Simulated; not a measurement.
# C3Mo2Dy2, r2SCAN: a self-consistent calculation at fixed positions

Program: an electronic-structure code (development build), plane waves with its own PAW datasets. The cell is a known structure type with other elements put in, at an estimated volume. It was generated, and needn't be a real material.

## Input

Lengths are in Å, energies in eV and positions fractional. Keys for the starting density, mixing and convergence are left out.

```yaml
crystal:
  lattice:
    - [0.0, 3.31405555, 0.0]
    - [5.79707658, -1.65702777, 0.0]
    - [2.08041982, 0.0, -5.25373021]
  atoms:
    - { symbol: C, position: [0.7501, 0.5002, 0.7278], spin: 0.0 }
    - { symbol: C, position: [0.2499, 0.4998, 0.2722], spin: 0.0 }
    - { symbol: C, position: [0.0, 0.0, 0.0], spin: 0.0 }
    - { symbol: Mo, position: [0.1511, 0.3022, 0.6689], spin: 2.0 }
    - { symbol: Mo, position: [0.8489, 0.6978, 0.3311], spin: 2.0 }
    - { symbol: Dy, position: [0.3902, 0.7804, 0.8301], spin: 5.0 }
    - { symbol: Dy, position: [0.6098, 0.2196, 0.1699], spin: 5.0 }
kpoints:
  mp_grid: { grid: [6, 4, 4], shift: [0.0, 0.5, 0.0] }
magnetization:
  spin_polarized: true
scf:
  occupations: { method: cold, width: 0.0712 }
hamiltonian:
  pseudopotentials: { kind: paw }
  xc: r2scan
basis:
  ecutwfc: 500
```

## Result

- Free energy: -31929.2836 eV per cell, -4561.3262 eV per atom (its zero depends on the PAW datasets)
- Energy extrapolated to zero smearing: -31929.2835 eV per cell
- Valence electrons: 80
- k-points at the start of the run: 48
- Spin: collinear
- Total spin moment of the cell: about 9.8 μB

Electrons near each atom are the smooth valence density's integral over a sphere (radii in Å: C 1.06, Mo 1.40, Dy 1.40). The spheres may overlap, only waves up to 11 Å⁻¹ are summed, and the values aren't ionic charges. The spin moments are the program's own, from other spheres that don't overlap.

| Atom | Electrons | Spin moment, μB |
|---|---|---|
| C 1 | 3.96 | -0.02 |
| C 2 | 3.96 | -0.02 |
| C 3 | 3.97 | -0.02 |
| Mo 4 | 13.06 | -0.07 |
| Mo 5 | 13.06 | -0.07 |
| Dy 6 | 17.95 | 4.93 |
| Dy 7 | 17.95 | 4.93 |

Long-wave Fourier components of the smooth valence density, as its integral over the cell times exp(-iG·r), in electrons:

| h k l | d, Å | Re | Im |
|---|---|---|---|
| 0 1 0 | 5.390 | -4.38 | 0.00 |
| 0 0 1 | 5.254 | 7.64 | 0.00 |
| 0 1 1 | 4.733 | 0.63 | 0.00 |
| 0 1 -1 | 3.216 | 17.3 | 0.00 |
| 1 0 0 | 3.168 | -8.03 | 0.00 |
| 1 -1 0 | 3.168 | -8.03 | 0.00 |
| 0 2 1 | 2.864 | -19.2 | 0.00 |
| 1 0 1 | 2.853 | 8.42 | 0.00 |
| 1 -1 -1 | 2.853 | 8.42 | 0.00 |
| 0 1 2 | 2.802 | -24.6 | 0.00 |
| 0 2 0 | 2.695 | -25.7 | 0.00 |
| 0 0 2 | 2.627 | -20.8 | 0.00 |
| 1 0 -1 | 2.592 | -27.7 | 0.00 |
| 1 -1 1 | 2.592 | -27.7 | 0.00 |

This state isn't known to be the ground state. An open f shell has many self-consistent states, and a run often ends in a higher one.
